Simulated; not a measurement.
# Sn4Zn2Na11, PBEsol: a self-consistent calculation at fixed positions

Program: an electronic-structure code (development build), plane waves with its own PAW datasets. The cell is a crystal's, with a point defect. It was generated, and needn't be a real material.

## Input

Lengths are in Å, energies in eV and positions fractional. Keys for the starting density, mixing and convergence are left out.

```yaml
crystal:
  lattice:
    - [4.965643, 8.330368, -0.012247]
    - [4.755928, -2.648086, -0.041111]
    - [-3.550663, -2.840406, -9.347386]
  atoms:
    - { symbol: Sn, position: [0.953098, 0.049055, 0.737315] }
    - { symbol: Sn, position: [0.462542, 0.584077, 0.753748] }
    - { symbol: Sn, position: [0.554532, 0.437417, 0.238913] }
    - { symbol: Sn, position: [0.033501, 0.920447, 0.226146] }
    - { symbol: Zn, position: [0.00295, 0.027976, 0.994006] }
    - { symbol: Zn, position: [0.504168, 0.537342, 0.016313] }
    - { symbol: Na, position: [0.091572, 0.558562, 0.730959] }
    - { symbol: Na, position: [0.611996, 0.085393, 0.722484] }
    - { symbol: Na, position: [0.426517, 0.931946, 0.281552] }
    - { symbol: Na, position: [0.902402, 0.484073, 0.289119] }
    - { symbol: Na, position: [0.189446, 0.511536, 0.072451] }
    - { symbol: Na, position: [0.633403, 0.959203, 0.033768] }
    - { symbol: Na, position: [0.333894, 0.001552, 0.943114] }
    - { symbol: Na, position: [0.815878, 0.555725, 0.94092] }
    - { symbol: Na, position: [0.784179, 0.917362, 0.392236] }
    - { symbol: Na, position: [0.699194, 0.534063, 0.57437] }
    - { symbol: Na, position: [0.211269, 0.048332, 0.566894] }
kpoints:
  mp_grid: { grid: [2, 4, 2], shift: [0.5, 0.5, 0.5] }
magnetization:
  spin_polarized: false
scf:
  occupations: { method: methfessel_paxton, width: 0.254 }
  lower_state_search: "off"
hamiltonian:
  pseudopotentials: { kind: paw }
  xc: pbesol
basis:
  ecutwfc: 420
```

## Result

- Free energy: -46596.2624 eV per cell, -2740.9566 eV per atom (its zero depends on the PAW datasets)
- Energy extrapolated to zero smearing: -46596.2614 eV per cell
- Valence electrons: 179
- k-points at the start of the run: 8
- Spin: not polarised

Electrons near each atom are the smooth valence density's integral over a sphere (radii in Å: Sn 1.40, Zn 1.40, Na 1.40). The spheres may overlap, only waves up to 11 Å⁻¹ are summed, and the values aren't ionic charges.

| Atom | Electrons |
|---|---|
| Sn 1 | 12.29 |
| Sn 2 | 12.26 |
| Sn 3 | 12.40 |
| Sn 4 | 12.29 |
| Zn 5 | 11.27 |
| Zn 6 | 11.41 |
| Na 7 | 8.29 |
| Na 8 | 8.29 |
| Na 9 | 8.26 |
| Na 10 | 8.27 |
| Na 11 | 8.26 |
| Na 12 | 8.36 |
| Na 13 | 8.28 |
| Na 14 | 8.28 |
| Na 15 | 8.26 |
| Na 16 | 8.24 |
| Na 17 | 8.20 |

Long-wave Fourier components of the smooth valence density, as its integral over the cell times exp(-iG·r), in electrons:

| h k l | d, Å | Re | Im |
|---|---|---|---|
| 0 0 1 | 9.364 | 28.8 | 2.15 |
| 1 0 0 | 8.845 | -1.94 | 11.5 |
| 1 0 -1 | 8.361 | -8.25 | -8.29 |
| 1 0 1 | 5.418 | -0.83 | -6.83 |
| 0 1 0 | 5.370 | 6.20 | 13.8 |
| 1 0 -2 | 5.088 | 7.41 | -2.58 |
| 0 1 -1 | 5.020 | -9.25 | 3.66 |
| 2 0 -1 | 4.835 | 21.2 | 5.53 |
| 1 1 -1 | 4.755 | 6.85 | 0.09 |
| 0 0 2 | 4.682 | -17.5 | -8.57 |
| 1 -1 0 | 4.673 | 26.2 | -6.20 |
| 1 1 0 | 4.513 | 24.8 | -10.2 |
| 2 0 0 | 4.423 | 33.1 | -7.90 |
| 0 1 1 | 4.366 | 0.65 | 4.00 |

This state isn't known to be the ground state.
